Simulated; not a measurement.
# Cu2Sc2O4, r2SCAN +U: a self-consistent calculation at fixed positions

Program: an electronic-structure code (development build), plane waves with its own PAW datasets. The cell matches entry 4000168 of the Crystallography Open Database, at 0.969 times its volume per atom.

## Input

Lengths are in Å, energies in eV and positions fractional. Keys for the starting density, mixing and convergence are left out.

```yaml
crystal:
  lattice:
    - [3.21290156, 0.0, 0.0]
    - [-1.60645078, 2.78245666, 0.0]
    - [0.0, 0.0, 11.31520764]
  atoms:
    - { symbol: Cu, position: [0.3333, 0.6667, 0.25] }
    - { symbol: Cu, position: [0.6666, 0.3333, 0.75] }
    - { symbol: Sc, position: [0.0, 0.0, 0.0] }
    - { symbol: Sc, position: [0.0, 0.0, 0.5] }
    - { symbol: O, position: [0.3333, 0.6667, 0.09] }
    - { symbol: O, position: [0.6666, 0.3333, 0.59] }
    - { symbol: O, position: [0.3333, 0.6667, 0.41] }
    - { symbol: O, position: [0.6667, 0.3334, 0.91] }
kpoints:
  mp_grid: { grid: [6, 6, 2], shift: [0.0, 0.0, 0.5] }
magnetization:
  spin_polarized: false
scf:
  occupations: { method: fermi_dirac }
hamiltonian:
  pseudopotentials: { kind: paw }
  xc: r2scan
  hubbard:
    projectors: all-electron-ortho-atomic
    sites: [{ species: Cu, l: d, u_eff: 4.99 }]
basis:
  ecutwfc: 500
```

## Result

- Free energy: -19827.0134 eV per cell, -2478.3767 eV per atom (its zero depends on the PAW datasets)
- Energy extrapolated to zero smearing: -19827.0134 eV per cell
- Valence electrons: 84
- k-points at the start of the run: 36
- Spin: not polarised

Electrons near each atom are the smooth valence density's integral over a sphere (radii in Å: Cu 1.40, Sc 1.40, O 0.95). The spheres may overlap, only waves up to 11 Å⁻¹ are summed, and the values aren't ionic charges.

| Atom | Electrons |
|---|---|
| Cu 1 | 19.14 |
| Cu 2 | 19.14 |
| Sc 3 | 9.95 |
| Sc 4 | 9.95 |
| O 5 | 5.83 |
| O 6 | 5.83 |
| O 7 | 5.83 |
| O 8 | 5.83 |

Eigenvalues of the Hubbard occupation matrices (for one spin):

- Cu 1 3d: 0.88 1.00 1.00 1.00 1.00
- Cu 2 3d: 0.88 1.00 1.00 1.00 1.00

Long-wave Fourier components of the smooth valence density, as its integral over the cell times exp(-iG·r), in electrons:

| h k l | d, Å | Re | Im |
|---|---|---|---|
| 0 0 2 | 5.658 | -7.31 | 0.00 |
| 0 0 4 | 2.829 | 29.4 | 0.00 |
| 0 1 0 | 2.783 | -11.0 | 0.00 |
| 1 0 0 | 2.783 | -11.0 | -0.01 |
| 1 -1 0 | 2.783 | -11.0 | -0.01 |
| 0 1 1 | 2.702 | 31.8 | 0.00 |
| 0 1 -1 | 2.702 | -31.8 | 0.00 |
| 1 0 1 | 2.702 | -31.8 | -0.01 |
| 1 0 -1 | 2.702 | 31.8 | 0.01 |
| 1 -1 1 | 2.702 | 31.8 | 0.01 |
| 1 -1 -1 | 2.702 | -31.8 | -0.01 |
| 0 1 2 | 2.497 | 20.5 | 0.00 |
| 0 1 -2 | 2.497 | 20.5 | 0.00 |
| 1 0 2 | 2.497 | 20.5 | 0.01 |

This state isn't known to be the ground state.
